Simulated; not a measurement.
# RhTiSn, a composed functional: a self-consistent calculation at fixed positions

Program: an electronic-structure code (development build), plane waves with its own PAW datasets. The cell is a known structure type with other elements put in, then strained and with its atoms displaced. It was generated, and needn't be a real material.

## Input

Lengths are in Å, energies in eV and positions fractional. Keys for the starting density, mixing and convergence are left out.

```yaml
crystal:
  lattice:
    - [0.00432, 2.964252, 2.903504]
    - [3.02719, -0.032915, 2.940739]
    - [2.986511, 2.960808, 0.007764]
  atoms:
    - { symbol: Rh, position: [0.999443, 0.00739, 0.961072] }
    - { symbol: Ti, position: [0.299929, 0.228984, 0.202629] }
    - { symbol: Sn, position: [0.525732, 0.442494, 0.500989] }
kpoints:
  mp_grid: { grid: [5, 5, 5], shift: [0.0, 0.5, 0.5] }
magnetization:
  spin_polarized: false
scf:
  occupations: { method: fermi_dirac }
  lower_state_search: "off"
hamiltonian:
  pseudopotentials: { kind: paw }
  xc: { exchange: pbe, correlation: lda }
basis:
  ecutwfc: 420
```

## Result

- Free energy: -15056.1917 eV per cell, -5018.7306 eV per atom (its zero depends on the PAW datasets)
- Energy extrapolated to zero smearing: -15056.1559 eV per cell
- Valence electrons: 43
- k-points at the start of the run: 63
- Spin: not polarised

Electrons near each atom are the smooth valence density's integral over a sphere (radii in Å: Rh 1.40, Ti 1.40, Sn 1.40). The spheres may overlap, only waves up to 11 Å⁻¹ are summed, and the values aren't ionic charges.

| Atom | Electrons |
|---|---|
| Rh 1 | 16.48 |
| Ti 2 | 11.53 |
| Sn 3 | 12.71 |

Long-wave Fourier components of the smooth valence density, as its integral over the cell times exp(-iG·r), in electrons:

| h k l | d, Å | Re | Im |
|---|---|---|---|
| 0 1 0 | 3.468 | 4.44 | -11.9 |
| 1 1 1 | 3.418 | 1.78 | 8.66 |
| 1 0 0 | 3.410 | 0.41 | -6.16 |
| 0 0 1 | 3.406 | 4.82 | -4.76 |
| 0 1 1 | 3.004 | 11.5 | 1.87 |
| 1 0 1 | 2.979 | 11.1 | 1.41 |
| 1 1 0 | 2.918 | 11.2 | 2.45 |
| 1 -1 0 | 2.128 | 17.0 | -4.73 |
| 1 2 1 | 2.109 | 17.0 | 5.35 |
| 1 1 2 | 2.103 | 16.7 | 6.22 |
| 0 1 -1 | 2.095 | 17.1 | -0.92 |
| 1 0 -1 | 2.078 | 16.4 | -5.45 |
| 2 1 1 | 2.074 | 17.4 | 0.61 |
| 0 2 1 | 1.821 | -0.08 | 1.43 |

This state isn't known to be the ground state.
